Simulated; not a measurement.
# Rb2Na2S2, r2SCAN: a self-consistent calculation at fixed positions

Program: an electronic-structure code (development build), plane waves with its own PAW datasets. The cell is strained, with displaced atoms. It was generated, and needn't be a real material.

## Input

Lengths are in Å, energies in eV and positions fractional. Keys for the starting density, mixing and convergence are left out.

```yaml
crystal:
  lattice:
    - [4.535633, 0.03275, 0.018294]
    - [0.03275, 4.781338, 0.096881]
    - [0.029447, 0.155946, 7.343214]
  atoms:
    - { symbol: Rb, position: [0.966325, 0.52035, 0.647836] }
    - { symbol: Rb, position: [0.494344, 0.015154, 0.319557] }
    - { symbol: Na, position: [0.988729, 0.033252, 0.997387] }
    - { symbol: Na, position: [0.539029, 0.513134, 0.010624] }
    - { symbol: S, position: [0.01397, 0.528803, 0.198156] }
    - { symbol: S, position: [0.503876, 0.980944, 0.819174] }
kpoints:
  mp_grid: { grid: [4, 4, 3], shift: [0.0, 0.0, 0.0] }
magnetization:
  spin_polarized: false
scf:
  occupations: { method: fermi_dirac }
  lower_state_search: "off"
hamiltonian:
  pseudopotentials: { kind: paw }
  xc: r2scan
basis:
  ecutwfc: 500
```

## Result

- Free energy: -11352.1266 eV per cell, -1892.0211 eV per atom (its zero depends on the PAW datasets)
- Energy extrapolated to zero smearing: -11352.1266 eV per cell
- Valence electrons: 48
- k-points at the start of the run: 26
- Spin: not polarised

Electrons near each atom are the smooth valence density's integral over a sphere (radii in Å: Rb 1.40, Na 1.40, S 1.32). The spheres may overlap, only waves up to 11 Å⁻¹ are summed, and the values aren't ionic charges.

| Atom | Electrons |
|---|---|
| Rb 1 | 7.47 |
| Rb 2 | 7.48 |
| Na 3 | 8.43 |
| Na 4 | 8.45 |
| S 5 | 5.35 |
| S 6 | 5.34 |

Long-wave Fourier components of the smooth valence density, as the integral over the cell of the density times exp(-iG·r), in electrons:

| h k l | d, Å | Re | Im |
|---|---|---|---|
| 0 0 1 | 7.338 | 13.0 | -1.43 |
| 0 1 0 | 4.778 | -0.08 | 0.65 |
| 1 0 0 | 4.535 | 0.06 | 3.17 |
| 0 1 1 | 4.082 | 0.55 | -2.05 |
| 0 1 -1 | 3.930 | 1.98 | 0.73 |
| 1 0 1 | 3.871 | -2.46 | 4.12 |
| 1 0 -1 | 3.845 | 0.31 | -0.91 |
| 0 0 2 | 3.669 | 4.09 | -1.13 |
| 1 1 0 | 3.312 | -2.25 | -2.74 |
| 1 -1 0 | 3.267 | -1.75 | -1.19 |
| 1 1 1 | 3.058 | 16.7 | -2.67 |
| 1 -1 -1 | 3.010 | 15.3 | 1.52 |
| 1 1 -1 | 2.981 | 14.0 | -3.00 |
| 0 1 2 | 2.970 | -0.19 | 10.4 |

This state isn't known to be the ground state.
